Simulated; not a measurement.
# Hg2Ag2V2O8, r2SCAN: a self-consistent calculation at fixed positions

Program: an electronic-structure code (development build), plane waves with its own PAW datasets. The cell is disordered. It was generated, and needn't be a real material.

## Input

Lengths are in Å, energies in eV and positions fractional. Keys for the starting density, mixing and convergence are left out.

```yaml
crystal:
  lattice:
    - [5.883188, -1.112858, -0.213574]
    - [-0.532027, 6.193461, -0.29727]
    - [-0.372326, -0.867244, 6.21752]
  atoms:
    - { symbol: Hg, position: [0.491641, 0.326164, 0.568186] }
    - { symbol: Hg, position: [0.722933, 0.694526, 0.369509] }
    - { symbol: Ag, position: [0.358333, 0.348256, 0.017054] }
    - { symbol: Ag, position: [0.095287, 0.476648, 0.415687] }
    - { symbol: V, position: [0.169738, 0.876834, 0.151981] }
    - { symbol: V, position: [0.875907, 0.149947, 0.731977] }
    - { symbol: O, position: [0.586477, 0.160002, 0.226108] }
    - { symbol: O, position: [0.482658, 0.000143, 0.872768] }
    - { symbol: O, position: [0.451621, 0.902048, 0.485896] }
    - { symbol: O, position: [0.482145, 0.664955, 0.812442] }
    - { symbol: O, position: [0.596709, 0.860669, 0.091656] }
    - { symbol: O, position: [0.865025, 0.06916, 0.284629] }
    - { symbol: O, position: [0.968272, 0.768829, 0.710339] }
    - { symbol: O, position: [0.142028, 0.561693, 0.822667] }
kpoints:
  mp_grid: { grid: [3, 3, 3], shift: [0.0, 0.5, 0.0] }
magnetization:
  spin_polarized: false
scf:
  occupations: { method: fermi_dirac }
  lower_state_search: "off"
hamiltonian:
  pseudopotentials: { kind: paw }
  xc: r2scan
basis:
  ecutwfc: 500
```

## Result

- Free energy: -53211.6811 eV per cell, -3800.8344 eV per atom (its zero depends on the PAW datasets)
- Energy extrapolated to zero smearing: -53211.3939 eV per cell
- Valence electrons: 152
- k-points at the start of the run: 14
- Spin: not polarised

Electrons near each atom are the smooth valence density's integral over a sphere (radii in Å: Hg 1.40, Ag 1.40, V 1.40, O 0.95). The spheres may overlap, only waves up to 11 Å⁻¹ are summed, and the values aren't ionic charges.

| Atom | Electrons |
|---|---|
| Hg 1 | 18.48 |
| Hg 2 | 18.51 |
| Ag 3 | 17.86 |
| Ag 4 | 17.83 |
| V 5 | 11.26 |
| V 6 | 11.30 |
| O 7 | 5.35 |
| O 8 | 5.28 |
| O 9 | 5.37 |
| O 10 | 5.28 |
| O 11 | 5.29 |
| O 12 | 5.38 |
| O 13 | 5.34 |
| O 14 | 5.33 |

Long-wave Fourier components of the smooth valence density, as its integral over the cell times exp(-iG·r), in electrons:

| h k l | d, Å | Re | Im |
|---|---|---|---|
| 0 0 1 | 6.141 | -14.8 | -8.81 |
| 0 1 0 | 5.869 | -11.5 | -3.56 |
| 1 0 0 | 5.731 | -16.6 | -4.19 |
| 1 -1 0 | 4.847 | 9.27 | 4.34 |
| 0 1 -1 | 4.759 | 3.34 | 0.59 |
| 1 0 -1 | 4.471 | -11.2 | -15.6 |
| 1 0 1 | 3.956 | -4.44 | -21.7 |
| 1 -1 1 | 3.934 | -0.13 | -1.02 |
| 0 1 1 | 3.865 | 27.0 | -3.90 |
| 1 -1 -1 | 3.687 | 8.64 | 5.53 |
| 1 1 0 | 3.618 | -12.1 | 28.2 |
| 1 1 -1 | 3.438 | 15.1 | -13.7 |
| 0 0 2 | 3.070 | 3.28 | 8.10 |
| 0 1 -2 | 2.984 | -4.75 | 4.42 |

This state isn't known to be the ground state.
